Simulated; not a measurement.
# Zr7, revPBE: a self-consistent calculation at fixed positions

Program: an electronic-structure code (development build), plane waves with its own PAW datasets. The cell is a crystal's, with a point defect. It was generated, and needn't be a real material.

## Input

Lengths are in Å, energies in eV and positions fractional. Keys for the starting density, mixing and convergence are left out.

```yaml
crystal:
  lattice:
    - [1.828068, 1.718675, 5.284296]
    - [5.38741, -1.814322, 1.825579]
    - [3.517875, 3.54571, -3.512897]
  atoms:
    - { symbol: Zr, position: [0.020401, 0.94581, 0.003177] }
    - { symbol: Zr, position: [0.006923, 0.006416, 0.503534] }
    - { symbol: Zr, position: [0.021494, 0.499658, 0.267299] }
    - { symbol: Zr, position: [0.960473, 0.543192, 0.708089] }
    - { symbol: Zr, position: [0.481769, 0.484351, 0.005583] }
    - { symbol: Zr, position: [0.485397, 0.499113, 0.54832] }
    - { symbol: Zr, position: [0.495483, 0.031307, 0.257859] }
kpoints:
  mp_grid: { grid: [4, 4, 3], shift: [0.5, 0.0, 0.5] }
magnetization:
  spin_polarized: false
scf:
  occupations: { method: fermi_dirac, width: 0.1469 }
  lower_state_search: "off"
hamiltonian:
  pseudopotentials: { kind: paw }
  xc: revpbe
basis:
  ecutwfc: 420
```

## Result

- Free energy: -29317.6191 eV per cell, -4188.2313 eV per atom (its zero depends on the PAW datasets)
- Energy extrapolated to zero smearing: -29317.1860 eV per cell
- Valence electrons: 84
- k-points at the start of the run: 24
- Spin: not polarised

Electrons near each atom are the smooth valence density's integral over a sphere (radii in Å: Zr 1.40). The spheres may overlap, only waves up to 11 Å⁻¹ are summed, and the values aren't ionic charges.

| Atom | Electrons |
|---|---|
| Zr 1 | 10.10 |
| Zr 2 | 10.11 |
| Zr 3 | 10.23 |
| Zr 4 | 10.07 |
| Zr 5 | 10.18 |
| Zr 6 | 10.15 |
| Zr 7 | 10.05 |

Long-wave Fourier components of the smooth valence density, as its integral over the cell times exp(-iG·r), in electrons:

| h k l | d, Å | Re | Im |
|---|---|---|---|
| 0 0 1 | 5.772 | -3.66 | -7.39 |
| 1 1 0 | 5.064 | 8.83 | 7.04 |
| 0 1 0 | 5.057 | -9.45 | 2.40 |
| 1 0 0 | 4.954 | 8.65 | -2.71 |
| 0 1 1 | 4.486 | -1.99 | -8.04 |
| 1 0 -1 | 4.433 | 0.14 | -7.07 |
| 1 1 -1 | 3.819 | 1.21 | -6.58 |
| 1 1 1 | 3.794 | 5.20 | 12.3 |
| 0 1 -1 | 3.361 | 4.45 | 9.20 |
| 1 0 1 | 3.321 | -4.91 | 3.32 |
| 1 -1 -1 | 2.996 | -0.28 | -10.2 |
| 1 2 0 | 2.943 | 5.11 | -0.49 |
| 0 0 2 | 2.886 | 5.40 | -5.06 |
| 0 1 2 | 2.883 | 6.08 | 6.06 |

This state isn't known to be the ground state.
